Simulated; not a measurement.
# B2Ru3Er, PBE: a self-consistent calculation at fixed positions

Program: an electronic-structure code (development build), plane waves with its own PAW datasets. The cell is strained, with displaced atoms. It was generated, and needn't be a real material.

## Input

Lengths are in Å, energies in eV and positions fractional. Keys for the starting density, mixing and convergence are left out.

```yaml
crystal:
  lattice:
    - [2.585148, 4.667047, -0.166069]
    - [-2.724899, 4.747732, -0.103354]
    - [-0.03461, -0.085842, 3.031623]
  atoms:
    - { symbol: B, position: [0.33061, 0.339989, 0.006447] }
    - { symbol: B, position: [0.68138, 0.670962, 0.983322] }
    - { symbol: Ru, position: [0.491847, 0.508083, 0.513789] }
    - { symbol: Ru, position: [0.491227, 0.991494, 0.500057] }
    - { symbol: Ru, position: [0.9992, 0.50945, 0.517369] }
    - { symbol: Er, position: [0.019883, 0.983019, 0.026721] }
kpoints:
  mp_grid: { grid: [4, 4, 6], shift: [0.5, 0.5, 0.0] }
magnetization:
  spin_polarized: false
scf:
  occupations: { method: fermi_dirac }
  lower_state_search: "off"
hamiltonian:
  pseudopotentials: { kind: paw }
  xc: pbe
basis:
  ecutwfc: 420
```

## Result

- Free energy: -30035.8507 eV per cell, -5005.9751 eV per atom (its zero depends on the PAW datasets)
- Energy extrapolated to zero smearing: -30035.5516 eV per cell
- Valence electrons: 76
- k-points at the start of the run: 48
- Spin: not polarised

Electrons near each atom are the smooth valence density's integral over a sphere (radii in Å: B 1.15, Ru 1.40, Er 1.40). The spheres may overlap, only waves up to 11 Å⁻¹ are summed, and the values aren't ionic charges.

| Atom | Electrons |
|---|---|
| B 1 | 3.24 |
| B 2 | 3.34 |
| Ru 3 | 15.59 |
| Ru 4 | 15.62 |
| Ru 5 | 15.75 |
| Er 6 | 20.17 |

Long-wave Fourier components of the smooth valence density, as its integral over the cell times exp(-iG·r), in electrons:

| h k l | d, Å | Re | Im |
|---|---|---|---|
| 1 1 0 | 4.700 | 3.01 | -0.85 |
| 0 1 0 | 4.684 | 2.97 | 4.13 |
| 1 0 0 | 4.561 | 3.19 | -3.46 |
| 0 0 1 | 3.027 | -11.9 | -0.42 |
| 1 2 0 | 2.736 | 7.03 | -1.05 |
| 2 1 0 | 2.662 | 6.62 | -0.82 |
| 1 -1 0 | 2.654 | 6.47 | -2.75 |
| 1 1 -1 | 2.614 | 20.1 | 2.77 |
| 1 0 -1 | 2.581 | 20.4 | 1.29 |
| 0 1 -1 | 2.551 | 19.7 | 3.83 |
| 0 1 1 | 2.534 | 19.5 | -3.72 |
| 1 1 1 | 2.481 | 19.2 | -2.07 |
| 1 0 1 | 2.467 | 18.9 | -2.64 |
| 2 2 0 | 2.350 | 33.0 | 0.48 |

This state isn't known to be the ground state.
